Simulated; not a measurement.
# Ir5Ce, r2SCAN: a self-consistent calculation at fixed positions

Program: an electronic-structure code (development build), plane waves with its own PAW datasets. The cell is strained, with displaced atoms. It was generated, and needn't be a real material.

## Input

Lengths are in Å, energies in eV and positions fractional. Keys for the starting density, mixing and convergence are left out.

```yaml
crystal:
  lattice:
    - [5.223422, 0.003681, 0.098356]
    - [-2.608523, 4.544593, -0.086167]
    - [0.080592, -0.034997, 4.159579]
  atoms:
    - { symbol: Ir, position: [0.335497, 0.672861, 0.002363] }
    - { symbol: Ir, position: [0.653805, 0.334415, 0.000895] }
    - { symbol: Ce, position: [0.997569, 0.003872, 0.99145] }
    - { symbol: Ir, position: [0.503309, 0.998732, 0.498478] }
    - { symbol: Ir, position: [0.492972, 0.496857, 0.4958] }
    - { symbol: Ir, position: [3.8e-05, 0.509364, 0.494759] }
kpoints:
  mp_grid: { grid: [4, 4, 4], shift: [0.0, 0.0, 0.5] }
magnetization:
  spin_polarized: false
scf:
  occupations: { method: fermi_dirac, width: 0.053 }
  lower_state_search: standard
hamiltonian:
  pseudopotentials: { kind: paw }
  xc: r2scan
basis:
  ecutwfc: 500
```

## Result

- Free energy: -66335.0650 eV per cell, -11055.8442 eV per atom (its zero depends on the PAW datasets)
- Energy extrapolated to zero smearing: -66335.0249 eV per cell
- Valence electrons: 97
- k-points at the start of the run: 32
- Spin: not polarised

Electrons near each atom are the smooth valence density's integral over a sphere (radii in Å: Ir 1.40, Ce 1.40). The spheres may overlap, only waves up to 11 Å⁻¹ are summed, and the values aren't ionic charges.

| Atom | Electrons |
|---|---|
| Ir 1 | 16.43 |
| Ir 2 | 16.41 |
| Ce 3 | 9.36 |
| Ir 4 | 16.42 |
| Ir 5 | 16.45 |
| Ir 6 | 16.39 |

Long-wave Fourier components of the smooth valence density, as the integral over the cell of the density times exp(-iG·r), in electrons:

| h k l | d, Å | Re | Im |
|---|---|---|---|
| 0 1 0 | 4.546 | -18.6 | 0.73 |
| 1 0 0 | 4.531 | -20.0 | -0.68 |
| 1 -1 0 | 4.524 | -18.2 | -0.48 |
| 0 0 1 | 4.157 | -5.57 | -0.75 |
| 1 -1 1 | 3.126 | 5.42 | 0.22 |
| 1 0 1 | 3.102 | 3.80 | 0.34 |
| 0 1 -1 | 3.093 | 4.87 | -1.25 |
| 0 1 1 | 3.043 | 4.93 | 0.49 |
| 1 0 -1 | 3.026 | 3.80 | -0.45 |
| 1 -1 -1 | 3.000 | 4.93 | -0.82 |
| 1 1 0 | 2.623 | 11.7 | 1.32 |
| 1 -2 0 | 2.619 | 11.7 | 2.86 |
| 2 -1 0 | 2.610 | 11.6 | 0.21 |
| 0 2 0 | 2.273 | 15.9 | -0.19 |

This state isn't known to be the ground state. Spin polarisation was switched off, and a magnetic state may lie much lower.
